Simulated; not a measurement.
# BrPtC7H4, a composed functional: a self-consistent calculation at fixed positions

Program: an electronic-structure code (development build), plane waves with its own PAW datasets. The cell is disordered. It was generated, and needn't be a real material.

## Input

Lengths are in Å, energies in eV and positions fractional. Keys for the starting density, mixing and convergence are left out.

```yaml
crystal:
  lattice:
    - [6.66804, -0.003997, 0.547449]
    - [0.25537, 5.098468, 0.467172]
    - [-0.123608, -0.484455, 5.350048]
  atoms:
    - { symbol: Br, position: [0.713495, 0.815102, 0.431871] }
    - { symbol: Pt, position: [0.157578, 0.63071, 0.62237] }
    - { symbol: C, position: [0.511309, 0.386624, 0.280779] }
    - { symbol: C, position: [0.365751, 0.114065, 0.602834] }
    - { symbol: C, position: [0.851627, 0.517382, 0.013272] }
    - { symbol: H, position: [0.188743, 0.337006, 0.044769] }
    - { symbol: H, position: [0.821593, 0.366063, 0.644601] }
    - { symbol: C, position: [0.385233, 0.969478, 0.156836] }
    - { symbol: C, position: [0.033387, 0.141219, 0.425047] }
    - { symbol: H, position: [0.486383, 0.804068, 0.799482] }
    - { symbol: H, position: [0.3949, 0.558248, 0.972532] }
    - { symbol: C, position: [0.967526, 0.977428, 0.015327] }
    - { symbol: C, position: [0.644849, 0.134288, 0.870361] }
kpoints:
  mp_grid: { grid: [3, 4, 4], shift: [0.0, 0.5, 0.0] }
magnetization:
  spin_polarized: false
scf:
  occupations: { method: methfessel_paxton, width: 0.1427 }
  lower_state_search: "off"
hamiltonian:
  pseudopotentials: { kind: paw }
  xc:
    exchange: { pbe: { weight: 1.0, kappa: 0.84, mu: 0.2156 } }
    correlation: { pbe: { weight: 1.0, beta: 0.036 } }
basis:
  ecutwfc: 420
```

## Result

- Free energy: -17118.8766 eV per cell, -1316.8367 eV per atom (its zero depends on the PAW datasets)
- Energy extrapolated to zero smearing: -17118.8784 eV per cell
- Valence electrons: 57
- k-points at the start of the run: 24
- Spin: not polarised

Electrons near each atom are the smooth valence density's integral over a sphere (radii in Å: Br 1.40, Pt 1.40, C 1.06, H 0.66). The spheres may overlap, only waves up to 11 Å⁻¹ are summed, and the values aren't ionic charges.

| Atom | Electrons |
|---|---|
| Br 1 | 5.81 |
| Pt 2 | 16.39 |
| C 3 | 2.92 |
| C 4 | 2.95 |
| C 5 | 2.89 |
| H 6 | 0.41 |
| H 7 | 0.44 |
| C 8 | 2.91 |
| C 9 | 2.91 |
| H 10 | 0.44 |
| H 11 | 0.44 |
| C 12 | 2.90 |
| C 13 | 2.94 |

Long-wave Fourier components of the smooth valence density, as its integral over the cell times exp(-iG·r), in electrons:

| h k l | d, Å | Re | Im |
|---|---|---|---|
| 1 0 0 | 6.668 | 4.98 | -7.58 |
| 0 0 1 | 5.364 | -9.84 | 6.08 |
| 0 1 0 | 5.118 | -2.36 | 7.64 |
| 1 0 1 | 4.305 | 3.89 | 14.0 |
| 1 1 0 | 4.176 | -0.57 | 11.2 |
| 1 0 -1 | 4.065 | -10.7 | 2.89 |
| 1 -1 0 | 3.953 | -9.66 | -0.09 |
| 0 1 -1 | 3.709 | 9.25 | -1.22 |
| 0 1 1 | 3.697 | -0.89 | -11.9 |
| 1 1 1 | 3.351 | -8.03 | -5.57 |
| 2 0 0 | 3.334 | -2.30 | -7.21 |
| 1 1 -1 | 3.242 | 10.6 | -7.87 |
| 1 -1 1 | 3.241 | 1.65 | -15.6 |
| 1 -1 -1 | 3.127 | 4.96 | 8.71 |

This state isn't known to be the ground state.
